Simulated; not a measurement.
# Ni4S4C2, r2SCAN: a self-consistent calculation at fixed positions

Program: an electronic-structure code (development build), plane waves with its own PAW datasets. The cell is a known structure type with other elements put in, at an estimated volume. It was generated, and needn't be a real material.

## Input

Lengths are in Å, energies in eV and positions fractional. Keys for the starting density, mixing and convergence are left out.

```yaml
crystal:
  lattice:
    - [1.56669831, 2.71360276, 0.0]
    - [-1.5666973, 2.71360276, 8.19245253]
    - [3.13339561, 0.0, 8.19245253]
  atoms:
    - { symbol: Ni, position: [0.4295, 0.2372, 0.9038], spin: 2.0 }
    - { symbol: Ni, position: [0.9295, 0.7372, 0.4038], spin: -2.0 }
    - { symbol: Ni, position: [0.0705, 0.2628, 0.5962], spin: 2.0 }
    - { symbol: Ni, position: [0.5705, 0.7628, 0.0962], spin: -2.0 }
    - { symbol: S, position: [0.1665, 0.5002, 0.1668] }
    - { symbol: S, position: [0.6665, 0.0002, 0.6668] }
    - { symbol: S, position: [0.3335, 0.9998, 0.3332] }
    - { symbol: S, position: [0.8335, 0.4998, 0.8332] }
    - { symbol: C, position: [0.0, 0.0, 0.0] }
    - { symbol: C, position: [0.5, 0.5, 0.5] }
kpoints:
  mp_grid: { grid: [6, 4, 4], shift: [0.5, 0.0, 0.0] }
magnetization:
  spin_polarized: true
scf:
  occupations: { method: fermi_dirac, width: 0.0601 }
hamiltonian:
  pseudopotentials: { kind: paw }
  xc: r2scan
basis:
  ecutwfc: 500
```

## Result

- Free energy: -27502.7030 eV per cell, -2750.2703 eV per atom (its zero depends on the PAW datasets)
- Energy extrapolated to zero smearing: -27502.6604 eV per cell
- Valence electrons: 104
- k-points at the start of the run: 48
- Spin: collinear
- Total spin moment of the cell: about -2.0 μB

Electrons near each atom are the smooth valence density's integral over a sphere (radii in Å: Ni 1.38, S 1.32, C 1.06). The spheres may overlap, only waves up to 11 Å⁻¹ are summed, and the values aren't ionic charges. The spin moments are the program's own, from other spheres that don't overlap.

| Atom | Electrons | Spin moment, μB |
|---|---|---|
| Ni 1 | 17.78 | -0.43 |
| Ni 2 | 17.78 | -0.43 |
| Ni 3 | 17.78 | -0.43 |
| Ni 4 | 17.78 | -0.43 |
| S 5 | 5.13 | -0.09 |
| S 6 | 5.13 | -0.09 |
| S 7 | 5.13 | -0.09 |
| S 8 | 5.13 | -0.09 |
| C 9 | 3.55 | 0.12 |
| C 10 | 3.55 | 0.12 |

Long-wave Fourier components of the smooth valence density, as its integral over the cell times exp(-iG·r), in electrons:

| h k l | d, Å | Re | Im |
|---|---|---|---|
| 0 1 1 | 8.193 | 40.2 | 0.00 |
| 0 2 2 | 4.096 | -13.9 | 0.00 |
| 0 3 3 | 2.731 | -33.2 | 0.00 |
| 1 1 0 | 2.714 | -25.9 | 0.00 |
| 1 0 1 | 2.714 | -25.9 | 0.00 |
| 0 1 -1 | 2.714 | -25.9 | 0.00 |
| 1 0 -1 | 2.576 | -38.1 | 0.00 |
| 1 -1 0 | 2.576 | 17.7 | 0.00 |
| 1 1 2 | 2.576 | -38.1 | 0.00 |
| 1 2 1 | 2.576 | 17.7 | 0.00 |
| 0 0 2 | 2.576 | 17.7 | 0.00 |
| 0 2 0 | 2.576 | -38.1 | 0.00 |
| 1 -2 -1 | 2.262 | 51.6 | 0.00 |
| 1 -1 -2 | 2.262 | -33.9 | 0.00 |

This state isn't known to be the ground state.
